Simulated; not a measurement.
# Sm3SeAl, PBE: a self-consistent calculation at fixed positions

Program: an electronic-structure code (development build), plane waves with its own PAW datasets. The cell is a known structure type with other elements put in, at an estimated volume. It was generated, and needn't be a real material.

## Input

Lengths are in Å, energies in eV and positions fractional. Keys for the starting density, mixing and convergence are left out.

```yaml
crystal:
  lattice:
    - [4.978568, 0.0, 0.0]
    - [0.0, 4.978568, 0.0]
    - [0.0, 0.0, 4.978568]
  atoms:
    - { symbol: Sm, position: [0.5, 0.5, 0.0] }
    - { symbol: Sm, position: [0.0, 0.5, 0.5] }
    - { symbol: Sm, position: [0.5, 0.0, 0.5] }
    - { symbol: Se, position: [0.5, 0.5, 0.5] }
    - { symbol: Al, position: [0.0, 0.0, 0.0] }
kpoints:
  mp_grid: { grid: [4, 4, 4], shift: [0.0, 0.0, 0.0] }
magnetization:
  spin_polarized: false
scf:
  occupations: { method: gaussian, width: 0.1544 }
  lower_state_search: "off"
hamiltonian:
  pseudopotentials: { kind: paw }
  xc: pbe
basis:
  ecutwfc: 420
```

## Result

- Free energy: -30727.0239 eV per cell, -6145.4048 eV per atom (its zero depends on the PAW datasets)
- Energy extrapolated to zero smearing: -30726.5498 eV per cell
- Valence electrons: 67
- k-points at the start of the run: 10
- Spin: not polarised

Electrons near each atom are the smooth valence density's integral over a sphere (radii in Å: Sm 1.40, Se 1.40, Al 1.40). The spheres may overlap, only waves up to 11 Å⁻¹ are summed, and the values aren't ionic charges.

| Atom | Electrons |
|---|---|
| Sm 1 | 13.98 |
| Sm 2 | 13.98 |
| Sm 3 | 13.98 |
| Se 4 | 16.11 |
| Al 5 | 1.82 |

Long-wave Fourier components of the smooth valence density, as its integral over the cell times exp(-iG·r), in electrons:

| h k l | d, Å | Re | Im |
|---|---|---|---|
| 0 0 1 | 4.979 | -24.4 | 0.00 |
| 0 1 0 | 4.979 | -24.4 | 0.00 |
| 1 0 0 | 4.979 | -24.4 | 0.00 |
| 0 1 1 | 3.520 | 2.96 | 0.00 |
| 0 1 -1 | 3.520 | 2.96 | 0.00 |
| 1 0 1 | 3.520 | 2.96 | 0.00 |
| 1 0 -1 | 3.520 | 2.96 | 0.00 |
| 1 1 0 | 3.520 | 2.96 | 0.00 |
| 1 -1 0 | 3.520 | 2.96 | 0.00 |
| 1 1 1 | 2.874 | 14.6 | 0.00 |
| 1 1 -1 | 2.874 | 14.6 | 0.00 |
| 1 -1 1 | 2.874 | 14.6 | 0.00 |
| 1 -1 -1 | 2.874 | 14.6 | 0.00 |
| 0 0 2 | 2.489 | 30.6 | 0.00 |

This state isn't known to be the ground state.
